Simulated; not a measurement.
# Y4Cu4Rh2, r2SCAN: a self-consistent calculation at fixed positions

Program: an electronic-structure code (development build), plane waves with its own PAW datasets. The cell is a known structure type with other elements put in, at an estimated volume. It was generated, and needn't be a real material.

## Input

Lengths are in Å, energies in eV and positions fractional. Keys for the starting density, mixing and convergence are left out.

```yaml
crystal:
  lattice:
    - [7.543258, 0.0, 0.0]
    - [0.0, 7.543258, 0.0]
    - [0.0, 0.0, 3.700069]
  atoms:
    - { symbol: "Y", position: [0.17159, 0.67159, 0.5] }
    - { symbol: "Y", position: [0.32841, 0.17159, 0.5] }
    - { symbol: "Y", position: [0.82841, 0.32841, 0.5] }
    - { symbol: "Y", position: [0.67159, 0.82841, 0.5] }
    - { symbol: Cu, position: [0.37839, 0.87839, 0.0] }
    - { symbol: Cu, position: [0.12161, 0.37839, 0.0] }
    - { symbol: Cu, position: [0.62161, 0.12161, 0.0] }
    - { symbol: Cu, position: [0.87839, 0.62161, 0.0] }
    - { symbol: Rh, position: [0.0, 0.0, 0.0] }
    - { symbol: Rh, position: [0.5, 0.5, 0.0] }
kpoints:
  mp_grid: { grid: [3, 3, 5], shift: [0.0, 0.0, 0.0] }
magnetization:
  spin_polarized: false
scf:
  occupations: { method: cold, width: 0.0109 }
  lower_state_search: "off"
hamiltonian:
  pseudopotentials: { kind: paw }
  xc: r2scan
basis:
  ecutwfc: 500
```

## Result

- Free energy: -54796.6822 eV per cell, -5479.6682 eV per atom (its zero depends on the PAW datasets)
- Energy extrapolated to zero smearing: -54796.6820 eV per cell
- Valence electrons: 154
- k-points at the start of the run: 9
- Spin: not polarised

Electrons near each atom are the smooth valence density's integral over a sphere (radii in Å: Y 1.40, Cu 1.40, Rh 1.40). The spheres may overlap, only waves up to 11 Å⁻¹ are summed, and the values aren't ionic charges.

| Atom | Electrons |
|---|---|
| Y 1 | 8.76 |
| Y 2 | 8.76 |
| Y 3 | 8.76 |
| Y 4 | 8.76 |
| Cu 5 | 18.58 |
| Cu 6 | 18.58 |
| Cu 7 | 18.58 |
| Cu 8 | 18.58 |
| Rh 9 | 15.96 |
| Rh 10 | 15.96 |

Long-wave Fourier components of the smooth valence density, as its integral over the cell times exp(-iG·r), in electrons:

| h k l | d, Å | Re | Im |
|---|---|---|---|
| 1 1 0 | 5.334 | -14.2 | 0.00 |
| 1 -1 0 | 5.334 | -14.2 | 0.00 |
| 0 2 0 | 3.772 | 13.7 | 0.00 |
| 2 0 0 | 3.772 | 13.7 | 0.00 |
| 0 0 1 | 3.700 | 62.7 | 0.00 |
| 1 2 0 | 3.373 | 25.0 | 0.00 |
| 1 -2 0 | 3.373 | -25.0 | 0.00 |
| 2 1 0 | 3.373 | -25.0 | 0.00 |
| 2 -1 0 | 3.373 | 25.0 | 0.00 |
| 1 1 1 | 3.040 | -4.27 | 0.00 |
| 1 1 -1 | 3.040 | -4.27 | 0.00 |
| 1 -1 1 | 3.040 | -4.27 | 0.00 |
| 1 -1 -1 | 3.040 | -4.27 | 0.00 |
| 2 2 0 | 2.667 | 24.9 | 0.00 |

This state isn't known to be the ground state.
